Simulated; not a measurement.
# Se8K4Ge2, PBE: a self-consistent calculation at fixed positions

Program: an electronic-structure code (development build), plane waves with its own PAW datasets. The cell is a slab in vacuum. It was generated, and needn't be a real material.

## Input

Lengths are in Å, energies in eV and positions fractional. Keys for the starting density, mixing and convergence are left out.

```yaml
crystal:
  lattice:
    - [7.485306, 0.0, 0.0]
    - [0.245485, 10.474563, 0.0]
    - [0.0, 0.0, 16.430902]
  atoms:
    - { symbol: Se, position: [0.735945, 0.436295, 0.088926] }
    - { symbol: Se, position: [0.23126, 0.569405, 0.053753] }
    - { symbol: Se, position: [0.732151, 0.063626, 0.09299] }
    - { symbol: Se, position: [0.221501, 0.936923, 0.058439] }
    - { symbol: K, position: [0.935969, 0.760973, 0.113726] }
    - { symbol: K, position: [0.430686, 0.244879, 0.036395] }
    - { symbol: Se, position: [0.144624, 0.748488, 0.275596] }
    - { symbol: Se, position: [0.124819, 0.261123, 0.185423] }
    - { symbol: Ge, position: [0.411712, 0.749217, 0.058453] }
    - { symbol: Ge, position: [0.917074, 0.253295, 0.089932] }
    - { symbol: Se, position: [0.565349, 0.754861, 0.182001] }
    - { symbol: Se, position: [0.587853, 0.25019, 0.277798] }
    - { symbol: K, position: [0.400129, 0.998011, 0.227605] }
    - { symbol: K, position: [0.390493, 0.502717, 0.226181] }
kpoints:
  mp_grid: { grid: [3, 2, 1], shift: [0.5, 0.0, 0.0] }
magnetization:
  spin_polarized: false
scf:
  occupations: { method: fermi_dirac }
  lower_state_search: "off"
hamiltonian:
  pseudopotentials: { kind: paw }
  xc: pbe
basis:
  ecutwfc: 420
```

## Result

- Free energy: -58496.1189 eV per cell, -4178.2942 eV per atom (its zero depends on the PAW datasets)
- Energy extrapolated to zero smearing: -58495.7510 eV per cell
- Valence electrons: 192
- k-points at the start of the run: 4
- Spin: not polarised

Electrons near each atom are the smooth valence density's integral over a sphere (radii in Å: Se 1.40, K 1.40, Ge 1.40). The spheres may overlap, only waves up to 11 Å⁻¹ are summed, and the values aren't ionic charges.

| Atom | Electrons |
|---|---|
| Se 1 | 14.90 |
| Se 2 | 14.92 |
| Se 3 | 14.86 |
| Se 4 | 14.90 |
| K 5 | 7.90 |
| K 6 | 7.84 |
| Se 7 | 14.68 |
| Se 8 | 15.00 |
| Ge 9 | 12.95 |
| Ge 10 | 13.03 |
| Se 11 | 14.99 |
| Se 12 | 14.66 |
| K 13 | 7.88 |
| K 14 | 7.88 |

Long-wave Fourier components of the smooth valence density, as its integral over the cell times exp(-iG·r), in electrons:

| h k l | d, Å | Re | Im |
|---|---|---|---|
| 0 0 1 | 16.431 | 106 | -125 |
| 0 1 0 | 10.475 | -0.02 | 0.84 |
| 0 1 1 | 8.832 | -0.89 | 1.28 |
| 0 1 -1 | 8.832 | 0.92 | 1.95 |
| 0 0 2 | 8.216 | -5.20 | -96.4 |
| 1 0 0 | 7.483 | -17.2 | -18.7 |
| 1 0 1 | 6.810 | -12.5 | 6.10 |
| 1 0 -1 | 6.810 | 6.26 | -20.2 |
| 0 1 2 | 6.464 | -0.98 | 1.75 |
| 0 1 -2 | 6.464 | 0.39 | 3.58 |
| 1 1 0 | 6.158 | 32.1 | -5.96 |
| 1 -1 0 | 6.023 | -33.6 | 8.35 |
| 1 1 1 | 5.766 | 15.0 | -33.5 |
| 1 1 -1 | 5.766 | 18.6 | -1.13 |

This state isn't known to be the ground state.
